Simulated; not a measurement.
# Sc2Fe4, PBE: a self-consistent calculation at fixed positions

Program: an electronic-structure code (development build), plane waves with its own PAW datasets. The cell matches entry 1523284 of the Crystallography Open Database, at 0.998 times its volume per atom.

## Input

Lengths are in Å, energies in eV and positions fractional. Keys for the starting density, mixing and convergence are left out.

```yaml
crystal:
  lattice:
    - [0.0, 3.517499, 3.517499]
    - [3.517499, 0.0, 3.517499]
    - [3.517499, 3.517499, 0.0]
  atoms:
    - { symbol: Sc, position: [0.0, 0.0, 0.0] }
    - { symbol: Sc, position: [0.25, 0.25, 0.25] }
    - { symbol: Fe, position: [0.625, 0.625, 0.625] }
    - { symbol: Fe, position: [0.125, 0.625, 0.625] }
    - { symbol: Fe, position: [0.625, 0.625, 0.125] }
    - { symbol: Fe, position: [0.625, 0.125, 0.625] }
kpoints:
  mp_grid: { grid: [5, 5, 5], shift: [0.0, 0.0, 0.0] }
magnetization:
  spin_polarized: false
scf:
  occupations: { method: fermi_dirac }
  lower_state_search: "off"
hamiltonian:
  pseudopotentials: { kind: paw }
  xc: pbe
basis:
  ecutwfc: 420
```

## Result

- Free energy: -22194.3858 eV per cell, -3699.0643 eV per atom (its zero depends on the PAW datasets)
- Energy extrapolated to zero smearing: -22194.1884 eV per cell
- Valence electrons: 86
- k-points at the start of the run: 10
- Spin: not polarised

Electrons near each atom are the smooth valence density's integral over a sphere (radii in Å: Sc 1.40, Fe 1.40). The spheres may overlap, only waves up to 11 Å⁻¹ are summed, and the values aren't ionic charges.

| Atom | Electrons |
|---|---|
| Sc 1 | 9.62 |
| Sc 2 | 9.62 |
| Fe 3 | 15.91 |
| Fe 4 | 15.91 |
| Fe 5 | 15.91 |
| Fe 6 | 15.91 |

Long-wave Fourier components of the smooth valence density, as its integral over the cell times exp(-iG·r), in electrons:

| h k l | d, Å | Re | Im |
|---|---|---|---|
| 0 1 0 | 4.062 | -10.8 | 10.8 |
| 1 0 0 | 4.062 | -10.8 | 10.8 |
| 0 0 1 | 4.062 | -10.8 | 10.8 |
| 1 1 1 | 4.062 | -10.8 | -10.8 |
| 0 1 -1 | 2.487 | 10.5 | 0.00 |
| 1 0 -1 | 2.487 | 10.5 | 0.00 |
| 1 2 1 | 2.487 | 10.5 | 0.00 |
| 1 -1 0 | 2.487 | 10.5 | 0.00 |
| 2 1 1 | 2.487 | 10.5 | 0.00 |
| 1 1 2 | 2.487 | 10.5 | 0.00 |
| 2 2 1 | 2.121 | 16.9 | -16.9 |
| 0 2 1 | 2.121 | 16.9 | 16.9 |
| 1 2 0 | 2.121 | 16.9 | 16.9 |
| 2 0 1 | 2.121 | 16.9 | 16.9 |

This state isn't known to be the ground state.
